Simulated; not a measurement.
# Cs4OHg2, a composed functional: a self-consistent calculation at fixed positions

Program: an electronic-structure code (development build), plane waves with its own PAW datasets. The cell is a known structure type with other elements put in, at an estimated volume. It was generated, and needn't be a real material.

## Input

Lengths are in Å, energies in eV and positions fractional. Keys for the starting density, mixing and convergence are left out.

```yaml
crystal:
  lattice:
    - [0.0, 5.345048, 0.0]
    - [5.345048, 0.0, 0.0]
    - [2.672524, 2.672524, -9.374729]
  atoms:
    - { symbol: Cs, position: [0.32751, 0.32751, 0.34498] }
    - { symbol: Cs, position: [0.67249, 0.67249, 0.65502] }
    - { symbol: O, position: [0.5, 0.5, 0.0] }
    - { symbol: Hg, position: [0.1368, 0.1368, 0.7264] }
    - { symbol: Hg, position: [0.8632, 0.8632, 0.2736] }
    - { symbol: Cs, position: [0.5, 0.0, 0.0] }
    - { symbol: Cs, position: [0.0, 0.5, 0.0] }
kpoints:
  mp_grid: { grid: [4, 4, 2], shift: [0.5, 0.5, 0.0] }
magnetization:
  spin_polarized: false
scf:
  occupations: { method: fermi_dirac }
  lower_state_search: "off"
hamiltonian:
  pseudopotentials: { kind: paw }
  xc: { exchange: pbe, correlation: none }
total_charge: -1
basis:
  ecutwfc: 420
```

## Result

- Free energy: -50269.2224 eV per cell, -7181.3175 eV per atom (its zero depends on the PAW datasets)
- Energy extrapolated to zero smearing: -50269.1515 eV per cell
- Valence electrons: 83
- k-points at the start of the run: 12
- Spin: not polarised

Electrons near each atom are the smooth valence density's integral over a sphere (radii in Å: Cs 1.40, O 0.95, Hg 1.40). The spheres may overlap, only waves up to 11 Å⁻¹ are summed, and the values aren't ionic charges.

| Atom | Electrons |
|---|---|
| Cs 1 | 6.69 |
| Cs 2 | 6.69 |
| O 3 | 5.60 |
| Hg 4 | 18.58 |
| Hg 5 | 18.58 |
| Cs 6 | 6.77 |
| Cs 7 | 6.77 |

Long-wave Fourier components of the smooth valence density, as its integral over the cell times exp(-iG·r), in electrons:

| h k l | d, Å | Re | Im |
|---|---|---|---|
| 0 0 1 | 9.375 | 7.34 | 0.00 |
| 0 1 0 | 5.140 | 10.7 | 0.00 |
| 0 1 1 | 5.140 | 10.7 | 0.00 |
| 1 0 0 | 5.140 | 10.7 | 0.00 |
| 1 0 1 | 5.140 | 10.7 | 0.00 |
| 0 0 2 | 4.687 | -18.4 | 0.00 |
| 0 1 2 | 4.062 | -22.0 | 0.00 |
| 0 1 -1 | 4.062 | -22.0 | 0.00 |
| 1 0 2 | 4.062 | -22.0 | 0.00 |
| 1 0 -1 | 4.062 | -22.0 | 0.00 |
| 1 1 1 | 3.780 | 34.5 | 0.00 |
| 1 -1 0 | 3.780 | 34.5 | 0.00 |
| 1 1 0 | 3.505 | -11.2 | 0.00 |
| 1 1 2 | 3.505 | -11.2 | 0.00 |

This state isn't known to be the ground state.
